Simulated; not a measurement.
# Sc2Ge2Au2C, PBE with spin-orbit coupling: a self-consistent calculation at fixed positions

Program: an electronic-structure code (development build), plane waves with its own PAW datasets. The cell is a crystal's, with a point defect. It was generated, and needn't be a real material.

## Input

Lengths are in Å, energies in eV and positions fractional. Keys for the starting density, mixing and convergence are left out.

```yaml
crystal:
  lattice:
    - [2.202503, 3.784286, 0.004069]
    - [-2.160533, 3.760054, 0.031419]
    - [-0.043459, 0.032557, 6.952114]
  atoms:
    - { symbol: Sc, position: [0.965371, 0.987293, 0.976038] }
    - { symbol: Sc, position: [0.996148, 0.040326, 0.536827] }
    - { symbol: Ge, position: [0.370702, 0.292556, 0.304286] }
    - { symbol: Ge, position: [0.702134, 0.684409, 0.786171] }
    - { symbol: Au, position: [0.360648, 0.332557, 0.713212] }
    - { symbol: Au, position: [0.6488, 0.671718, 0.177578] }
    - { symbol: C, position: [0.138631, 0.413369, 0.061719] }
kpoints:
  mp_grid: { grid: [5, 5, 3], shift: [0.0, 0.5, 0.0] }
magnetization:
  noncollinear: true
  spin_orbit: true
scf:
  occupations: { method: fermi_dirac, width: 0.0117 }
hamiltonian:
  pseudopotentials: { kind: paw_fr }
  xc: pbe
basis:
  ecutwfc: 420
```

## Result

- Free energy: -39485.7452 eV per cell, -5640.8207 eV per atom (its zero depends on the PAW datasets)
- Energy extrapolated to zero smearing: -39485.7445 eV per cell
- Valence electrons: 92
- k-points at the start of the run: 38
- Spin: spinor wavefunctions, with every site's spin moment under 0.01 μB

Electrons near each atom are the smooth valence density's integral over a sphere (radii in Å: Sc 1.40, Ge 1.40, Au 1.40, C 1.06). The spheres may overlap, only waves up to 11 Å⁻¹ are summed, and the values aren't ionic charges.

| Atom | Electrons |
|---|---|
| Sc 1 | 9.83 |
| Sc 2 | 9.58 |
| Ge 3 | 13.40 |
| Ge 4 | 13.29 |
| Au 5 | 18.14 |
| Au 6 | 18.18 |
| C 7 | 3.85 |

Long-wave Fourier components of the smooth valence density, as its integral over the cell times exp(-iG·r), in electrons:

| h k l | d, Å | Re | Im |
|---|---|---|---|
| 0 0 1 | 6.952 | 5.77 | 3.99 |
| 1 0 0 | 3.795 | -11.1 | 2.54 |
| 1 1 0 | 3.772 | -12.9 | 4.09 |
| 0 1 0 | 3.758 | -8.28 | -3.14 |
| 0 0 2 | 3.476 | -22.1 | -7.99 |
| 1 0 -1 | 3.340 | 0.73 | 6.30 |
| 1 1 1 | 3.329 | -10.4 | -6.38 |
| 0 1 1 | 3.328 | -0.75 | 15.1 |
| 1 0 1 | 3.322 | 2.95 | 15.3 |
| 1 1 -1 | 3.302 | 3.15 | -9.31 |
| 0 1 -1 | 3.285 | -5.02 | 12.6 |
| 0 1 2 | 2.572 | 24.4 | 3.51 |
| 1 0 -2 | 2.571 | 25.5 | -1.42 |
| 1 1 2 | 2.568 | 17.9 | -3.07 |

This state isn't known to be the ground state.
